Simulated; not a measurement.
# F2La2S2, a composed functional: a self-consistent calculation at fixed positions

Program: an electronic-structure code (development build), plane waves with its own PAW datasets. The cell is strained, with displaced atoms. It was generated, and needn't be a real material.

## Input

Lengths are in Å, energies in eV and positions fractional. Keys for the starting density, mixing and convergence are left out.

```yaml
crystal:
  lattice:
    - [4.150216, -0.062326, -0.010381]
    - [-0.062326, 4.166041, 0.011018]
    - [-0.01791, 0.019009, 7.186105]
  atoms:
    - { symbol: F, position: [0.772382, 0.289103, 0.013924] }
    - { symbol: F, position: [0.232137, 0.762735, 0.008723] }
    - { symbol: La, position: [0.2615, 0.27166, 0.211114] }
    - { symbol: La, position: [0.765273, 0.778547, 0.755706] }
    - { symbol: S, position: [0.220531, 0.239397, 0.673607] }
    - { symbol: S, position: [0.697453, 0.742815, 0.344483] }
kpoints:
  mp_grid: { grid: [3, 3, 2], shift: [0, 0, 0] }
magnetization:
  spin_polarized: false
scf:
  occupations: { method: fermi_dirac, width: 0.0433 }
hamiltonian:
  pseudopotentials: { kind: paw }
  xc:
    exchange: pbe
    correlation: pbe
    exx: { coeff: 0.261, omega: 0.185 }
basis:
  ecutwfc: 420
```

## Result

The hybrid ran on the mesh above. Its free energy and density were then corrected to a 4×4×3 mesh, by adding the change that a PBE run showed between the two meshes.

- Free energy: -15944.4110 eV per cell, -2657.4018 eV per atom (its zero depends on the PAW datasets)
- Valence electrons: 48
- k-points at the start of the run: 10
- Spin: not polarised

Electrons near each atom are the smooth valence density's integral over a sphere (radii in Å: F 0.96, La 1.40, S 1.32). The spheres may overlap, only waves up to 11 Å⁻¹ are summed, and the values aren't ionic charges.

| Atom | Electrons |
|---|---|
| F 1 | 6.75 |
| F 2 | 6.75 |
| La 3 | 8.01 |
| La 4 | 8.02 |
| S 5 | 5.41 |
| S 6 | 5.40 |

Long-wave Fourier components of the smooth valence density, as its integral over the cell times exp(-iG·r), in electrons:

| h k l | d, Å | Re | Im |
|---|---|---|---|
| 0 0 1 | 7.186 | 10.4 | -0.43 |
| 0 1 0 | 4.165 | -0.67 | 0.15 |
| 1 0 0 | 4.149 | 1.16 | -0.18 |
| 0 1 1 | 3.611 | -5.26 | 0.83 |
| 1 0 -1 | 3.601 | 5.84 | -3.71 |
| 0 1 -1 | 3.595 | 2.95 | -3.31 |
| 0 0 2 | 3.593 | -1.20 | -3.36 |
| 1 0 1 | 3.585 | -2.21 | 0.94 |
| 1 -1 0 | 2.984 | 2.18 | 0.02 |
| 1 1 0 | 2.896 | -1.54 | -1.71 |
| 1 -1 -1 | 2.763 | -11.9 | -3.05 |
| 1 -1 1 | 2.749 | -11.6 | -0.93 |
| 0 1 2 | 2.727 | -7.07 | 0.48 |
| 1 0 -2 | 2.723 | 6.42 | 1.14 |

This state isn't known to be the ground state.
